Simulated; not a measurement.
# BrI2NLi6, PBE: a self-consistent calculation at fixed positions

Program: an electronic-structure code (development build), plane waves with its own PAW datasets. The cell matches entry 4004106 of the Crystallography Open Database, at 0.988 times its volume per atom.

## Input

Lengths are in Å, energies in eV and positions fractional. Keys for the starting density, mixing and convergence are left out.

```yaml
crystal:
  lattice:
    - [0.0, 4.612199, 4.612199]
    - [4.612199, 0.0, 4.612199]
    - [4.612199, 4.612199, 0.0]
  atoms:
    - { symbol: Br, position: [0.0, 0.0, 0.0] }
    - { symbol: I, position: [0.75, 0.75, 0.75] }
    - { symbol: I, position: [0.25, 0.25, 0.25] }
    - { symbol: "N", position: [0.5, 0.5, 0.5] }
    - { symbol: Li, position: [0.6834, 0.3166, 0.6834] }
    - { symbol: Li, position: [0.6834, 0.3166, 0.3166] }
    - { symbol: Li, position: [0.3166, 0.6834, 0.3166] }
    - { symbol: Li, position: [0.3166, 0.6834, 0.6834] }
    - { symbol: Li, position: [0.6834, 0.6834, 0.3166] }
    - { symbol: Li, position: [0.3166, 0.3166, 0.6834] }
kpoints:
  mp_grid: { grid: [4, 4, 4], shift: [0.0, 0.0, 0.0] }
magnetization:
  spin_polarized: false
scf:
  occupations: { method: fermi_dirac }
  lower_state_search: "off"
hamiltonian:
  pseudopotentials: { kind: paw }
  xc: pbe
basis:
  ecutwfc: 420
```

## Result

- Free energy: -19429.0581 eV per cell, -1942.9058 eV per atom (its zero depends on the PAW datasets)
- Energy extrapolated to zero smearing: -19429.0581 eV per cell
- Valence electrons: 64
- k-points at the start of the run: 8
- Spin: not polarised

Electrons near each atom are the smooth valence density's integral over a sphere (radii in Å: Br 1.40, I 1.40, N 1.02, Li 1.40). The spheres may overlap, only waves up to 11 Å⁻¹ are summed, and the values aren't ionic charges.

| Atom | Electrons |
|---|---|
| Br 1 | 6.11 |
| I 2 | 15.11 |
| I 3 | 15.11 |
| N 4 | 5.17 |
| Li 5 | 3.52 |
| Li 6 | 3.52 |
| Li 7 | 3.52 |
| Li 8 | 3.52 |
| Li 9 | 3.52 |
| Li 10 | 3.52 |

Long-wave Fourier components of the smooth valence density, as its integral over the cell times exp(-iG·r), in electrons:

| h k l | d, Å | Re | Im |
|---|---|---|---|
| 0 0 1 | 5.326 | -5.34 | 0.00 |
| 0 1 0 | 5.326 | -5.34 | 0.00 |
| 1 0 0 | 5.326 | -5.34 | 0.00 |
| 1 1 1 | 5.326 | -5.34 | 0.00 |
| 0 1 1 | 4.612 | -11.1 | 0.00 |
| 1 0 1 | 4.612 | -11.1 | 0.00 |
| 1 1 0 | 4.612 | -11.1 | 0.00 |
| 1 2 1 | 3.261 | 27.9 | 0.00 |
| 2 1 1 | 3.261 | 27.9 | 0.00 |
| 0 1 -1 | 3.261 | 27.9 | 0.00 |
| 1 0 -1 | 3.261 | 27.9 | 0.00 |
| 1 1 2 | 3.261 | 27.9 | 0.00 |
| 1 -1 0 | 3.261 | 27.9 | 0.00 |
| 1 1 -1 | 2.781 | -0.57 | 0.00 |

This state isn't known to be the ground state.
